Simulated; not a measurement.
# Si2Se2Zr2, RPBE: a self-consistent calculation at fixed positions

Program: an electronic-structure code (development build), plane waves with its own PAW datasets. The cell matches entry 9008350 of the Crystallography Open Database, at 1.045 times its volume per atom.

## Input

Lengths are in Å, energies in eV and positions fractional. Keys for the starting density, mixing and convergence are left out.

```yaml
crystal:
  lattice:
    - [3.677238, 0.0, 0.0]
    - [0.0, 3.677238, 0.0]
    - [0.0, 0.0, 8.482812]
  atoms:
    - { symbol: Si, position: [0.0, 0.0, 0.0] }
    - { symbol: Si, position: [0.5, 0.5, 0.0] }
    - { symbol: Se, position: [0.5, 0.0, 0.6219] }
    - { symbol: Se, position: [0.0, 0.5, 0.3781] }
    - { symbol: Zr, position: [0.5, 0.0, 0.2574] }
    - { symbol: Zr, position: [0.0, 0.5, 0.7426] }
kpoints:
  mp_grid: { grid: [5, 5, 2], shift: [0.0, 0.0, 0.5] }
magnetization:
  spin_polarized: false
scf:
  occupations: { method: fermi_dirac }
  lower_state_search: "off"
hamiltonian:
  pseudopotentials: { kind: paw }
  xc: rpbe
basis:
  ecutwfc: 420
```

## Result

- Free energy: -20615.5925 eV per cell, -3435.9321 eV per atom (its zero depends on the PAW datasets)
- Energy extrapolated to zero smearing: -20615.5614 eV per cell
- Valence electrons: 64
- k-points at the start of the run: 6
- Spin: not polarised

Electrons near each atom are the smooth valence density's integral over a sphere (radii in Å: Si 1.40, Se 1.40, Zr 1.40). The spheres may overlap, only waves up to 11 Å⁻¹ are summed, and the values aren't ionic charges.

| Atom | Electrons |
|---|---|
| Si 1 | 3.44 |
| Si 2 | 3.44 |
| Se 3 | 15.14 |
| Se 4 | 15.14 |
| Zr 5 | 10.00 |
| Zr 6 | 10.00 |

Long-wave Fourier components of the smooth valence density, as its integral over the cell times exp(-iG·r), in electrons:

| h k l | d, Å | Re | Im |
|---|---|---|---|
| 0 0 1 | 8.483 | -15.9 | 0.00 |
| 0 0 2 | 4.241 | -10.9 | 0.00 |
| 0 1 1 | 3.374 | 0.00 | 2.87 |
| 0 1 -1 | 3.374 | 0.00 | -2.87 |
| 1 0 1 | 3.374 | 0.00 | -2.87 |
| 1 0 -1 | 3.374 | 0.00 | 2.87 |
| 0 0 3 | 2.828 | 16.9 | 0.00 |
| 0 1 2 | 2.778 | 0.00 | -19.8 |
| 0 1 -2 | 2.778 | 0.00 | 19.8 |
| 1 0 2 | 2.778 | 0.00 | 19.8 |
| 1 0 -2 | 2.778 | 0.00 | -19.8 |
| 1 1 0 | 2.600 | -28.2 | 0.00 |
| 1 -1 0 | 2.600 | -28.2 | 0.00 |
| 1 1 1 | 2.486 | 15.1 | 0.00 |

This state isn't known to be the ground state.
